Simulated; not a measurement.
# NiIrO2, PBE: a self-consistent calculation at fixed positions

Program: an electronic-structure code (development build), plane waves with its own PAW datasets. The cell is a known structure type with other elements put in, then strained and with its atoms displaced. It was generated, and needn't be a real material.

## Input

Lengths are in Å, energies in eV and positions fractional. Keys for the starting density, mixing and convergence are left out.

```yaml
crystal:
  lattice:
    - [1.355645, 2.456106, -0.031109]
    - [-1.379269, 2.469745, -0.044734]
    - [0.032689, -1.721701, 4.96643]
  atoms:
    - { symbol: Ni, position: [0.475281, 0.561911, 0.458565], spin: 2, spin_axis: [0.35259, 0.6965, 0.62495] }
    - { symbol: Ir, position: [0.037443, 0.002929, 0.029879], spin: 1, spin_axis: [-0.10337, 0.67624, -0.7294] }
    - { symbol: O, position: [0.160121, 0.221976, 0.707472] }
    - { symbol: O, position: [0.815476, 0.679517, 0.305828] }
kpoints:
  mp_grid: { grid: [8, 7, 4], shift: [0.0, 0.0, 0.0] }
magnetization:
  noncollinear: true
  spin_orbit: false
scf:
  occupations: { method: fermi_dirac }
hamiltonian:
  pseudopotentials: { kind: paw }
  xc: pbe
basis:
  ecutwfc: 420
```

## Result

- Free energy: -18900.8419 eV per cell, -4725.2105 eV per atom (its zero depends on the PAW datasets)
- Energy extrapolated to zero smearing: -18900.7739 eV per cell
- Valence electrons: 47
- k-points at the start of the run: 114
- Spin: spinor wavefunctions, with every site's spin moment under 0.01 μB

Electrons near each atom are the smooth valence density's integral over a sphere (radii in Å: Ni 1.38, Ir 1.40, O 0.95). The spheres may overlap, only waves up to 11 Å⁻¹ are summed, and the values aren't ionic charges.

| Atom | Electrons |
|---|---|
| Ni 1 | 20.16 |
| Ir 2 | 16.46 |
| O 3 | 5.73 |
| O 4 | 6.15 |

Long-wave Fourier components of the smooth valence density, as its integral over the cell times exp(-iG·r), in electrons:

| h k l | d, Å | Re | Im |
|---|---|---|---|
| 0 0 1 | 4.939 | -5.20 | -6.48 |
| 0 0 2 | 2.470 | 11.9 | 3.61 |
| 1 1 -1 | 2.441 | -3.22 | 5.14 |
| 0 1 0 | 2.361 | -4.37 | 4.03 |
| 1 0 0 | 2.349 | -1.19 | -3.31 |
| 1 1 0 | 2.315 | 12.3 | -7.08 |
| 0 1 -1 | 2.300 | 10.4 | -8.05 |
| 1 0 -1 | 2.271 | 11.8 | -2.36 |
| 1 1 -2 | 2.081 | 19.4 | -3.97 |
| 1 0 1 | 1.997 | 18.9 | 2.02 |
| 0 1 1 | 1.993 | 21.6 | -1.02 |
| 0 1 -2 | 1.887 | 2.25 | 11.2 |
| 1 1 1 | 1.865 | -2.17 | -1.28 |
| 1 0 -2 | 1.862 | -3.50 | 4.38 |

This state isn't known to be the ground state.
